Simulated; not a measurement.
# Ge4La4, PBEsol: a self-consistent calculation at fixed positions

Program: an electronic-structure code (development build), plane waves with its own PAW datasets. The cell matches entry 7222537 of the Crystallography Open Database, at 1.041 times its volume per atom.

## Input

Lengths are in Å, energies in eV and positions fractional. Keys for the starting density, mixing and convergence are left out.

```yaml
crystal:
  lattice:
    - [4.620868, 0.0, 0.0]
    - [2.310434, -6.976405, 0.0]
    - [0.0, 0.0, -6.836533]
  atoms:
    - { symbol: Ge, position: [0.40206, 0.19588, 0.44428] }
    - { symbol: Ge, position: [0.59794, 0.80412, 0.94428] }
    - { symbol: Ge, position: [0.59794, 0.80412, 0.55572] }
    - { symbol: Ge, position: [0.40206, 0.19588, 0.05572] }
    - { symbol: La, position: [0.04827, 0.90346, 0.25] }
    - { symbol: La, position: [0.95173, 0.09654, 0.75] }
    - { symbol: La, position: [0.22565, 0.5487, 0.75] }
    - { symbol: La, position: [0.77435, 0.4513, 0.25] }
kpoints:
  mp_grid: { grid: [4, 3, 3], shift: [0.0, 0.0, 0.0] }
magnetization:
  spin_polarized: false
scf:
  occupations: { method: fermi_dirac, width: 0.0101 }
  lower_state_search: "off"
hamiltonian:
  pseudopotentials: { kind: paw }
  xc: pbesol
basis:
  ecutwfc: 420
```

## Result

- Free energy: -41665.9594 eV per cell, -5208.2449 eV per atom (its zero depends on the PAW datasets)
- Energy extrapolated to zero smearing: -41665.9561 eV per cell
- Valence electrons: 100
- k-points at the start of the run: 14
- Spin: not polarised

Electrons near each atom are the smooth valence density's integral over a sphere (radii in Å: Ge 1.40, La 1.40). The spheres may overlap, only waves up to 11 Å⁻¹ are summed, and the values aren't ionic charges.

| Atom | Electrons |
|---|---|
| Ge 1 | 12.93 |
| Ge 2 | 12.93 |
| Ge 3 | 12.93 |
| Ge 4 | 12.93 |
| La 5 | 8.22 |
| La 6 | 8.22 |
| La 7 | 8.22 |
| La 8 | 8.22 |

Long-wave Fourier components of the smooth valence density, as its integral over the cell times exp(-iG·r), in electrons:

| h k l | d, Å | Re | Im |
|---|---|---|---|
| 0 1 0 | 6.976 | 14.9 | 0.00 |
| 0 1 1 | 4.883 | -11.7 | 0.00 |
| 0 1 -1 | 4.883 | 11.7 | 0.00 |
| 1 0 0 | 4.387 | -23.2 | 0.00 |
| 1 1 0 | 4.387 | -23.2 | 0.00 |
| 1 0 1 | 3.692 | -1.03 | 0.00 |
| 1 0 -1 | 3.692 | 1.03 | 0.00 |
| 1 1 1 | 3.692 | 1.03 | 0.00 |
| 1 1 -1 | 3.692 | -1.03 | 0.00 |
| 0 2 0 | 3.488 | -21.1 | 0.00 |
| 0 0 2 | 3.418 | 12.6 | 0.00 |
| 1 2 0 | 3.278 | 12.7 | 0.00 |
| 1 -1 0 | 3.278 | 12.7 | 0.00 |
| 0 2 1 | 3.107 | 4.34 | 0.00 |

This state isn't known to be the ground state.
